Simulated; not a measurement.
# Se, a composed functional: a self-consistent calculation at fixed positions

Program: an electronic-structure code (development build), plane waves with its own PAW datasets. The system is an isolated atom, molecule or cluster in a periodic box.

## Input

Lengths are in Å, energies in eV and positions fractional. Keys for the starting density, mixing and convergence are left out.

```yaml
crystal:
  lattice:
    - [10.775181, 0.0, 0.0]
    - [0.0, 9.026998, 0.0]
    - [0.0, 0.0, 8.895494]
  atoms:
    - { symbol: Se, position: [0.345817, 0.085224, 0.289003] }
kpoints:
  mp_grid: { grid: [1, 1, 1], shift: [0.0, 0.0, 0.0] }
magnetization:
  spin_polarized: false
scf:
  occupations: { method: fermi_dirac }
  lower_state_search: "off"
hamiltonian:
  pseudopotentials: { kind: paw }
  xc: { exchange: r2scan, correlation: pbe }
basis:
  ecutwfc: 500
```

## Result

- Free energy: -5473.9124 eV per cell, -5473.9124 eV per atom (its zero depends on the PAW datasets)
- Energy extrapolated to zero smearing: -5473.7214 eV per cell
- Valence electrons: 16
- k-points at the start of the run: 1
- Spin: not polarised

Electrons near each atom are the smooth valence density's integral over a sphere (radii in Å: Se 1.40). The spheres may overlap, only waves up to 11 Å⁻¹ are summed, and the values aren't ionic charges.

| Atom | Electrons |
|---|---|
| Se 1 | 14.48 |

Long-wave Fourier components of the smooth valence density, as its integral over the cell times exp(-iG·r), in electrons:

| h k l | d, Å | Re | Im |
|---|---|---|---|
| 1 0 0 | 10.775 | -8.73 | -12.7 |
| 0 1 0 | 9.027 | 13.1 | -7.74 |
| 0 0 1 | 8.896 | -3.68 | -14.7 |
| 1 1 0 | 6.920 | -13.3 | -6.15 |
| 1 -1 0 | 6.920 | -0.97 | -14.6 |
| 1 0 1 | 6.860 | -9.68 | 11.0 |
| 1 0 -1 | 6.860 | 13.7 | -5.11 |
| 0 1 1 | 6.336 | -10.1 | -10.2 |
| 0 1 -1 | 6.336 | 4.13 | 13.8 |
| 1 1 1 | 5.462 | -2.61 | 13.7 |
| 1 1 -1 | 5.462 | 8.75 | -10.8 |
| 1 -1 1 | 5.462 | -13.3 | 4.27 |
| 1 -1 -1 | 5.462 | 13.7 | 2.47 |
| 2 0 0 | 5.388 | -4.98 | 13.0 |

This state isn't known to be the ground state.
